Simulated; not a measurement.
# TbIrO6Ba2, a composed functional: a self-consistent calculation at fixed positions

Program: an electronic-structure code (development build), plane waves with its own PAW datasets. The cell is disordered. It was generated, and needn't be a real material.

## Input

Lengths are in Å, energies in eV and positions fractional. Keys for the starting density, mixing and convergence are left out.

```yaml
crystal:
  lattice:
    - [5.385586, 0.904407, -0.616793]
    - [0.152952, 5.400858, 0.045896]
    - [-0.112472, 0.921094, 5.418175]
  atoms:
    - { symbol: Tb, position: [0.031001, 0.12337, 0.964079] }
    - { symbol: Ir, position: [0.318177, 0.663866, 0.436293] }
    - { symbol: O, position: [0.478815, 0.332689, 0.810417] }
    - { symbol: O, position: [0.221621, 0.983363, 0.612987] }
    - { symbol: O, position: [0.819039, 0.685794, 0.531667] }
    - { symbol: O, position: [0.179446, 0.60865, 0.85938] }
    - { symbol: O, position: [0.990786, 0.518094, 0.354498] }
    - { symbol: O, position: [0.970727, 0.225129, 0.505368] }
    - { symbol: Ba, position: [0.543939, 0.136544, 0.345002] }
    - { symbol: Ba, position: [0.661757, 0.696301, 0.957099] }
kpoints:
  mp_grid: { grid: [4, 4, 4], shift: [0.0, 0.5, 0.0] }
magnetization:
  spin_polarized: false
scf:
  occupations: { method: fermi_dirac }
  lower_state_search: standard
hamiltonian:
  pseudopotentials: { kind: paw }
  xc: { exchange: r2scan, correlation: pbe }
basis:
  ecutwfc: 500
```

## Result

- Free energy: -37224.1315 eV per cell, -3722.4132 eV per atom (its zero depends on the PAW datasets)
- Energy extrapolated to zero smearing: -37223.9824 eV per cell
- Valence electrons: 92
- k-points at the start of the run: 32
- Spin: not polarised

Electrons near each atom are the smooth valence density's integral over a sphere (radii in Å: Tb 1.40, Ir 1.40, O 0.95, Ba 1.40). The spheres may overlap, only waves up to 11 Å⁻¹ are summed, and the values aren't ionic charges.

| Atom | Electrons |
|---|---|
| Tb 1 | 16.68 |
| Ir 2 | 15.75 |
| O 3 | 5.51 |
| O 4 | 5.57 |
| O 5 | 5.49 |
| O 6 | 5.44 |
| O 7 | 5.52 |
| O 8 | 5.53 |
| Ba 9 | 7.51 |
| Ba 10 | 7.47 |

Long-wave Fourier components of the smooth valence density, as the integral over the cell of the density times exp(-iG·r), in electrons:

| h k l | d, Å | Re | Im |
|---|---|---|---|
| 0 0 1 | 5.358 | -7.80 | 4.25 |
| 1 0 0 | 5.340 | 10.1 | -13.3 |
| 0 1 0 | 5.197 | -2.34 | 2.12 |
| 1 1 0 | 4.200 | 11.2 | -8.89 |
| 0 1 1 | 4.170 | 11.7 | -9.54 |
| 1 0 -1 | 4.082 | 4.20 | 3.32 |
| 1 0 1 | 3.540 | 9.02 | 7.33 |
| 0 1 -1 | 3.406 | 4.83 | -14.3 |
| 1 1 1 | 3.389 | 3.84 | -0.14 |
| 1 -1 0 | 3.381 | 2.12 | 8.23 |
| 1 1 -1 | 3.228 | -0.26 | -7.89 |
| 1 -1 -1 | 3.192 | 13.6 | -8.94 |
| 0 0 2 | 2.679 | 20.3 | 19.7 |
| 2 0 0 | 2.670 | 7.74 | 0.32 |

This state isn't known to be the ground state. Spin polarisation was switched off, and a magnetic state may lie much lower.
